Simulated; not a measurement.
# Pd4S4H4Hg4, r2SCAN: a self-consistent calculation at fixed positions

Program: an electronic-structure code (development build), plane waves with its own PAW datasets. The cell is a known structure type with other elements put in, at an estimated volume. It was generated, and needn't be a real material.

## Input

Lengths are in Å, energies in eV and positions fractional. Keys for the starting density, mixing and convergence are left out.

```yaml
crystal:
  lattice:
    - [5.464191, 0.0, 0.0]
    - [0.0, 6.517834, 0.0]
    - [0.0, 0.0, 7.549457]
  atoms:
    - { symbol: Pd, position: [0.5348, 0.0965, 0.1222] }
    - { symbol: Pd, position: [0.9652, 0.9035, 0.6222] }
    - { symbol: Pd, position: [0.0348, 0.4035, 0.8778] }
    - { symbol: Pd, position: [0.4652, 0.5965, 0.3778] }
    - { symbol: S, position: [0.4099, 0.1076, 0.6233] }
    - { symbol: S, position: [0.0901, 0.8924, 0.1233] }
    - { symbol: S, position: [0.9099, 0.3924, 0.3767] }
    - { symbol: S, position: [0.5901, 0.6076, 0.8767] }
    - { symbol: H, position: [0.3565, 0.0076, 0.1305] }
    - { symbol: H, position: [0.1435, 0.9924, 0.6305] }
    - { symbol: H, position: [0.8565, 0.4924, 0.8695] }
    - { symbol: H, position: [0.6435, 0.5076, 0.3695] }
    - { symbol: Hg, position: [0.2459, 0.5066, 0.6159] }
    - { symbol: Hg, position: [0.2541, 0.4934, 0.1159] }
    - { symbol: Hg, position: [0.7459, 0.9934, 0.3841] }
    - { symbol: Hg, position: [0.7541, 0.0066, 0.8841] }
kpoints:
  mp_grid: { grid: [4, 3, 3], shift: [0.5, 0.5, 0.0] }
magnetization:
  spin_polarized: false
scf:
  occupations: { method: fermi_dirac }
  lower_state_search: "off"
hamiltonian:
  pseudopotentials: { kind: paw }
  xc: r2scan
basis:
  ecutwfc: 500
```

## Result

- Free energy: -86917.3496 eV per cell, -5432.3343 eV per atom (its zero depends on the PAW datasets)
- Energy extrapolated to zero smearing: -86917.2459 eV per cell
- Valence electrons: 180
- k-points at the start of the run: 8
- Spin: not polarised

Electrons near each atom are the smooth valence density's integral over a sphere (radii in Å: Pd 1.40, S 1.32, H 0.66, Hg 1.40). The spheres may overlap, only waves up to 11 Å⁻¹ are summed, and the values aren't ionic charges.

| Atom | Electrons |
|---|---|
| Pd 1 | 18.11 |
| Pd 2 | 18.11 |
| Pd 3 | 18.11 |
| Pd 4 | 18.11 |
| S 5 | 5.22 |
| S 6 | 5.22 |
| S 7 | 5.22 |
| S 8 | 5.22 |
| H 9 | 1.50 |
| H 10 | 1.50 |
| H 11 | 1.50 |
| H 12 | 1.50 |
| Hg 13 | 18.96 |
| Hg 14 | 18.96 |
| Hg 15 | 18.96 |
| Hg 16 | 18.96 |

Long-wave Fourier components of the smooth valence density, as its integral over the cell times exp(-iG·r), in electrons:

| h k l | d, Å | Re | Im |
|---|---|---|---|
| 0 1 1 | 4.934 | 0.00 | -19.0 |
| 0 1 -1 | 4.934 | 0.00 | -19.0 |
| 1 0 1 | 4.426 | 0.00 | 32.3 |
| 1 0 -1 | 4.426 | 0.00 | -32.3 |
| 1 1 0 | 4.187 | 0.00 | 62.7 |
| 1 -1 0 | 4.187 | 0.00 | 62.7 |
| 0 0 2 | 3.775 | 8.63 | 0.00 |
| 1 1 1 | 3.662 | -24.5 | -6.01 |
| 1 1 -1 | 3.662 | -24.5 | 6.01 |
| 1 -1 1 | 3.662 | -24.5 | 6.01 |
| 1 -1 -1 | 3.662 | -24.5 | -6.01 |
| 0 1 2 | 3.267 | 0.00 | 0.20 |
| 0 1 -2 | 3.267 | 0.00 | -0.20 |
| 0 2 0 | 3.259 | 76.1 | 0.00 |

This state isn't known to be the ground state.
